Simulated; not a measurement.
# Cd2Te2, r2SCAN: a self-consistent calculation at fixed positions

Program: an electronic-structure code (development build), plane waves with its own PAW datasets. The cell is a slab in vacuum. It was generated, and needn't be a real material.

## Input

Lengths are in Å, energies in eV and positions fractional. Keys for the starting density, mixing and convergence are left out.

```yaml
crystal:
  lattice:
    - [4.572055, 0.0, 0.0]
    - [-2.474514, -3.909006, 0.0]
    - [0.0, 0.0, 15.490286]
  atoms:
    - { symbol: Cd, position: [0.140083, 0.941409, 0.077233] }
    - { symbol: Cd, position: [0.448523, 0.521257, 0.307344] }
    - { symbol: Te, position: [0.474255, 0.597006, 0.14986] }
    - { symbol: Te, position: [0.768187, 0.271206, 0.39181] }
kpoints:
  mp_grid: { grid: [5, 5, 1], shift: [0.0, 0.0, 0.0] }
magnetization:
  spin_polarized: false
scf:
  occupations: { method: cold, width: 0.0185 }
  lower_state_search: "off"
hamiltonian:
  pseudopotentials: { kind: paw }
  xc: r2scan
basis:
  ecutwfc: 500
```

## Result

- Free energy: -30525.8991 eV per cell, -7631.4748 eV per atom (its zero depends on the PAW datasets)
- Energy extrapolated to zero smearing: -30525.8991 eV per cell
- Valence electrons: 72
- k-points at the start of the run: 13
- Spin: not polarised

Electrons near each atom are the smooth valence density's integral over a sphere (radii in Å: Cd 1.40, Te 1.40). The spheres may overlap, only waves up to 11 Å⁻¹ are summed, and the values aren't ionic charges.

| Atom | Electrons |
|---|---|
| Cd 1 | 18.63 |
| Cd 2 | 18.84 |
| Te 3 | 14.24 |
| Te 4 | 14.08 |

Long-wave Fourier components of the smooth valence density, as its integral over the cell times exp(-iG·r), in electrons:

| h k l | d, Å | Re | Im |
|---|---|---|---|
| 0 0 1 | 15.490 | 7.34 | -50.0 |
| 0 0 2 | 7.745 | -4.90 | -2.67 |
| 0 0 3 | 5.163 | 10.6 | -24.8 |
| 1 -1 0 | 4.029 | 15.7 | -0.06 |
| 0 1 0 | 3.909 | -11.8 | 2.84 |
| 1 -1 1 | 3.899 | 19.0 | -25.2 |
| 1 -1 -1 | 3.899 | 7.33 | 4.19 |
| 0 0 4 | 3.873 | -23.2 | -18.7 |
| 1 0 0 | 3.863 | -14.7 | -7.31 |
| 0 1 1 | 3.790 | 16.3 | 32.4 |
| 0 1 -1 | 3.790 | 11.0 | 0.65 |
| 1 0 1 | 3.748 | 1.70 | -1.26 |
| 1 0 -1 | 3.748 | 10.6 | -35.3 |
| 1 -1 2 | 3.574 | -20.6 | -28.2 |

This state isn't known to be the ground state.
